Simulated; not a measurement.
# Ba3Cd2Pb4, r2SCAN: a self-consistent calculation at fixed positions

Program: an electronic-structure code (development build), plane waves with its own PAW datasets. The cell is a known structure type with other elements put in, at an estimated volume. It was generated, and needn't be a real material.

## Input

Lengths are in Å, energies in eV and positions fractional. Keys for the starting density, mixing and convergence are left out.

```yaml
crystal:
  lattice:
    - [0.0, 4.934947, 0.0]
    - [9.041116, -2.467473, 0.0]
    - [2.945202, 0.0, -7.211967]
  atoms:
    - { symbol: Ba, position: [0.14194, 0.28388, 0.40969] }
    - { symbol: Ba, position: [0.85806, 0.71612, 0.59031] }
    - { symbol: Ba, position: [0.0, 0.0, 0.0] }
    - { symbol: Cd, position: [0.33167, 0.66334, 0.97174] }
    - { symbol: Cd, position: [0.66833, 0.33666, 0.02826] }
    - { symbol: Pb, position: [0.20771, 0.41542, 0.80346] }
    - { symbol: Pb, position: [0.79229, 0.58458, 0.19654] }
    - { symbol: Pb, position: [0.49775, 0.9955, 0.68486] }
    - { symbol: Pb, position: [0.50225, 0.0045, 0.31514] }
kpoints:
  mp_grid: { grid: [4, 2, 3], shift: [0.5, 0.0, 0.0] }
magnetization:
  spin_polarized: false
scf:
  occupations: { method: fermi_dirac }
  lower_state_search: "off"
hamiltonian:
  pseudopotentials: { kind: paw }
  xc: r2scan
basis:
  ecutwfc: 500
```

## Result

- Free energy: -82117.5648 eV per cell, -9124.1739 eV per atom (its zero depends on the PAW datasets)
- Energy extrapolated to zero smearing: -82117.4564 eV per cell
- Valence electrons: 126
- k-points at the start of the run: 12
- Spin: not polarised

Electrons near each atom are the smooth valence density's integral over a sphere (radii in Å: Ba 1.40, Cd 1.40, Pb 1.40). The spheres may overlap, only waves up to 11 Å⁻¹ are summed, and the values aren't ionic charges.

| Atom | Electrons |
|---|---|
| Ba 1 | 7.35 |
| Ba 2 | 7.35 |
| Ba 3 | 7.38 |
| Cd 4 | 18.75 |
| Cd 5 | 18.75 |
| Pb 6 | 12.12 |
| Pb 7 | 12.12 |
| Pb 8 | 12.16 |
| Pb 9 | 12.16 |

Long-wave Fourier components of the smooth valence density, as its integral over the cell times exp(-iG·r), in electrons:

| h k l | d, Å | Re | Im |
|---|---|---|---|
| 0 1 0 | 8.370 | -11.1 | 0.00 |
| 0 0 1 | 7.212 | 29.3 | 0.00 |
| 0 1 1 | 6.905 | -27.5 | 0.00 |
| 1 0 0 | 4.734 | -18.5 | 0.00 |
| 1 -1 0 | 4.734 | -18.5 | 0.00 |
| 0 1 -1 | 4.661 | -21.5 | 0.00 |
| 0 2 1 | 4.416 | -15.7 | 0.00 |
| 0 2 0 | 4.185 | 10.1 | 0.00 |
| 1 0 1 | 4.167 | 12.6 | 0.00 |
| 1 -1 -1 | 4.167 | 12.5 | 0.00 |
| 0 1 2 | 3.889 | -5.23 | 0.00 |
| 1 0 -1 | 3.776 | -23.9 | 0.00 |
| 1 -1 1 | 3.776 | -23.9 | 0.00 |
| 1 1 0 | 3.697 | -4.35 | 0.00 |

This state isn't known to be the ground state.
